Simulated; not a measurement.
# As8Pr4Ag4, PBE: a self-consistent calculation at fixed positions

Program: an electronic-structure code (development build), plane waves with its own PAW datasets. The cell is strained, with displaced atoms. It was generated, and needn't be a real material.

## Input

Lengths are in Å, energies in eV and positions fractional. Keys for the starting density, mixing and convergence are left out.

```yaml
crystal:
  lattice:
    - [21.233715, 0.039699, -0.106245]
    - [0.007567, 4.019906, 0.011802]
    - [-0.020561, 0.011983, 4.055781]
  atoms:
    - { symbol: As, position: [0.002989, 0.248782, 0.193669] }
    - { symbol: As, position: [0.49475, 0.724252, 0.691311] }
    - { symbol: As, position: [0.501541, 0.225651, 0.273194] }
    - { symbol: As, position: [0.004144, 0.75789, 0.83748] }
    - { symbol: Pr, position: [0.120193, 0.247667, 0.757669] }
    - { symbol: Pr, position: [0.375897, 0.76043, 0.214421] }
    - { symbol: Pr, position: [0.61823, 0.217504, 0.761749] }
    - { symbol: Pr, position: [0.880629, 0.744619, 0.29135] }
    - { symbol: Ag, position: [0.25346, 0.240207, 0.212391] }
    - { symbol: Ag, position: [0.252363, 0.718924, 0.710394] }
    - { symbol: Ag, position: [0.750596, 0.260612, 0.270795] }
    - { symbol: Ag, position: [0.74977, 0.737837, 0.761712] }
    - { symbol: As, position: [0.34016, 0.267896, 0.713411] }
    - { symbol: As, position: [0.166621, 0.742454, 0.224794] }
    - { symbol: As, position: [0.843219, 0.245696, 0.724567] }
    - { symbol: As, position: [0.652038, 0.760108, 0.296023] }
kpoints:
  mp_grid: { grid: [1, 5, 5], shift: [0.5, 0.0, 0.0] }
magnetization:
  spin_polarized: false
scf:
  occupations: { method: fermi_dirac }
  lower_state_search: "off"
hamiltonian:
  pseudopotentials: { kind: paw }
  xc: pbe
basis:
  ecutwfc: 420
```

## Result

- Free energy: -96958.9530 eV per cell, -6059.9346 eV per atom (its zero depends on the PAW datasets)
- Energy extrapolated to zero smearing: -96958.0411 eV per cell
- Valence electrons: 248
- k-points at the start of the run: 13
- Spin: not polarised

Electrons near each atom are the smooth valence density's integral over a sphere (radii in Å: As 1.40, Pr 1.40, Ag 1.40). The spheres may overlap, only waves up to 11 Å⁻¹ are summed, and the values aren't ionic charges.

| Atom | Electrons |
|---|---|
| As 1 | 14.05 |
| As 2 | 13.93 |
| As 3 | 13.93 |
| As 4 | 14.06 |
| Pr 5 | 10.44 |
| Pr 6 | 10.45 |
| Pr 7 | 10.47 |
| Pr 8 | 10.46 |
| Ag 9 | 18.20 |
| Ag 10 | 18.22 |
| Ag 11 | 18.10 |
| Ag 12 | 18.10 |
| As 13 | 14.22 |
| As 14 | 14.18 |
| As 15 | 14.19 |
| As 16 | 14.15 |

Long-wave Fourier components of the smooth valence density, as its integral over the cell times exp(-iG·r), in electrons:

| h k l | d, Å | Re | Im |
|---|---|---|---|
| 1 0 0 | 21.233 | -1.40 | -2.28 |
| 2 0 0 | 10.616 | -36.5 | 1.09 |
| 3 0 0 | 7.078 | 1.83 | 2.56 |
| 4 0 0 | 5.308 | 45.2 | -4.78 |
| 5 0 0 | 4.247 | 1.07 | -4.47 |
| 0 0 1 | 4.056 | -2.20 | -1.02 |
| 0 1 0 | 4.020 | -2.40 | -0.12 |
| 1 0 -1 | 3.991 | 17.2 | -7.42 |
| 1 0 1 | 3.976 | 15.9 | -6.41 |
| 1 1 0 | 3.952 | 0.18 | 1.85 |
| 1 -1 0 | 3.947 | -1.51 | 3.81 |
| 2 0 -1 | 3.801 | 19.5 | -3.41 |
| 2 0 1 | 3.776 | -5.33 | -5.42 |
| 2 1 0 | 3.764 | 17.3 | -3.24 |

This state isn't known to be the ground state.
